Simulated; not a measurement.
# Be6Sr8, BLYP: a self-consistent calculation at fixed positions

Program: an electronic-structure code (development build), plane waves with its own PAW datasets. The cell is a known structure type with other elements put in, at an estimated volume. It was generated, and needn't be a real material.

## Input

Lengths are in Å, energies in eV and positions fractional. Keys for the starting density, mixing and convergence are left out.

```yaml
crystal:
  lattice:
    - [-4.395759, 4.395759, 4.395759]
    - [4.395759, -4.395759, 4.395759]
    - [4.395759, 4.395759, -4.395759]
  atoms:
    - { symbol: Be, position: [0.25, 0.625, 0.375] }
    - { symbol: Be, position: [0.375, 0.25, 0.625] }
    - { symbol: Be, position: [0.75, 0.875, 0.125] }
    - { symbol: Be, position: [0.125, 0.75, 0.875] }
    - { symbol: Be, position: [0.625, 0.375, 0.25] }
    - { symbol: Be, position: [0.875, 0.125, 0.75] }
    - { symbol: Sr, position: [0.1456, 0.1456, 0.1456] }
    - { symbol: Sr, position: [0.8544, 0.5, 0.0] }
    - { symbol: Sr, position: [0.5, 0.0, 0.3544] }
    - { symbol: Sr, position: [0.0, 0.8544, 0.5] }
    - { symbol: Sr, position: [0.3544, 0.5, 0.0] }
    - { symbol: Sr, position: [0.6456, 0.6456, 0.6456] }
    - { symbol: Sr, position: [0.0, 0.3544, 0.5] }
    - { symbol: Sr, position: [0.5, 0.0, 0.8544] }
kpoints:
  mp_grid: { grid: [3, 3, 3], shift: [0.5, 0.5, 0.5] }
magnetization:
  spin_polarized: false
scf:
  occupations: { method: fermi_dirac, width: 0.0162 }
  lower_state_search: "off"
hamiltonian:
  pseudopotentials: { kind: paw }
  xc: blyp
basis:
  ecutwfc: 420
```

## Result

- Free energy: -29000.1769 eV per cell, -2071.4412 eV per atom (its zero depends on the PAW datasets)
- Energy extrapolated to zero smearing: -29000.1694 eV per cell
- Valence electrons: 92
- k-points at the start of the run: 4
- Spin: not polarised

Electrons near each atom are the smooth valence density's integral over a sphere (radii in Å: Be 1.31, Sr 1.40). The spheres may overlap, only waves up to 11 Å⁻¹ are summed, and the values aren't ionic charges.

| Atom | Electrons |
|---|---|
| Be 1 | 1.63 |
| Be 2 | 1.63 |
| Be 3 | 1.63 |
| Be 4 | 1.63 |
| Be 5 | 1.63 |
| Be 6 | 1.63 |
| Sr 7 | 8.17 |
| Sr 8 | 8.17 |
| Sr 9 | 8.17 |
| Sr 10 | 8.17 |
| Sr 11 | 8.17 |
| Sr 12 | 8.17 |
| Sr 13 | 8.17 |
| Sr 14 | 8.17 |

Long-wave Fourier components of the smooth valence density, as its integral over the cell times exp(-iG·r), in electrons:

| h k l | d, Å | Re | Im |
|---|---|---|---|
| 0 1 1 | 3.589 | -12.2 | -8.26 |
| 0 1 -2 | 3.589 | -12.2 | -8.26 |
| 0 2 -1 | 3.589 | 12.2 | -8.26 |
| 1 0 1 | 3.589 | -12.2 | -8.26 |
| 1 0 -2 | 3.589 | 12.2 | 8.26 |
| 1 1 0 | 3.589 | -12.2 | -8.26 |
| 1 1 -2 | 3.589 | 12.2 | 8.26 |
| 1 -2 0 | 3.589 | -12.2 | -8.26 |
| 1 -2 1 | 3.589 | 12.2 | 8.26 |
| 2 0 -1 | 3.589 | -12.2 | 8.26 |
| 2 -1 0 | 3.589 | 12.2 | -8.26 |
| 2 -1 -1 | 3.589 | 12.2 | -8.26 |
| 0 0 2 | 3.108 | 13.1 | 0.00 |
| 0 2 0 | 3.108 | 13.1 | 0.00 |

This state isn't known to be the ground state.
